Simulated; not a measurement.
# AlAg, a composed functional: a self-consistent calculation at fixed positions

Program: an electronic-structure code (development build), plane waves with its own PAW datasets. The cell is a known structure type with other elements put in, then strained and with its atoms displaced. It was generated, and needn't be a real material.

## Input

Lengths are in Å, energies in eV and positions fractional. Keys for the starting density, mixing and convergence are left out.

```yaml
crystal:
  lattice:
    - [-0.003977, 2.619688, 2.608681]
    - [2.612514, -0.001987, 2.606692]
    - [2.610874, 2.616059, -0.000347]
  atoms:
    - { symbol: Al, position: [0.493333, 0.489713, 0.500877] }
    - { symbol: Ag, position: [0.017275, 0.005046, 0.00194] }
kpoints:
  mp_grid: { grid: [4, 4, 4], shift: [0, 0, 0] }
magnetization:
  spin_polarized: false
scf:
  occupations: { method: methfessel_paxton, width: 0.058 }
hamiltonian:
  pseudopotentials: { kind: paw }
  xc:
    exchange: pbe
    correlation: pbe
    exx: { coeff: 0.143, omega: 0.172 }
basis:
  ecutwfc: 420
```

## Result

The hybrid ran on the mesh above. Its free energy and density were then corrected to a 6×6×6 mesh, by adding the change that a PBE run showed between the two meshes.

- Free energy: -8129.4074 eV per cell, -4064.7037 eV per atom (its zero depends on the PAW datasets)
- Valence electrons: 22
- k-points at the start of the run: 36
- Spin: not polarised

Electrons near each atom are the smooth valence density's integral over a sphere (radii in Å: Al 1.40, Ag 1.40). The spheres may overlap, only waves up to 11 Å⁻¹ are summed, and the values aren't ionic charges.

| Atom | Electrons |
|---|---|
| Al 1 | 2.12 |
| Ag 2 | 18.31 |

Long-wave Fourier components of the smooth valence density, as its integral over the cell times exp(-iG·r), in electrons:

| h k l | d, Å | Re | Im |
|---|---|---|---|
| 1 0 0 | 3.022 | 12.1 | -1.41 |
| 0 1 0 | 3.018 | 12.2 | -0.44 |
| 0 0 1 | 3.016 | 12.2 | -0.15 |
| 1 1 1 | 3.015 | 12.0 | -2.00 |
| 1 0 1 | 2.619 | 11.3 | -1.36 |
| 0 1 1 | 2.614 | 11.4 | -0.49 |
| 1 1 0 | 2.608 | 11.3 | -1.56 |
| 1 -1 0 | 1.852 | 7.28 | -0.57 |
| 2 1 1 | 1.849 | 7.03 | -1.93 |
| 1 1 2 | 1.848 | 7.18 | -1.23 |
| 0 1 -1 | 1.847 | 7.27 | -0.15 |
| 1 0 -1 | 1.847 | 7.24 | -0.72 |
| 1 2 1 | 1.845 | 7.14 | -1.37 |
| 2 0 1 | 1.580 | 5.58 | -1.27 |

This state isn't known to be the ground state.
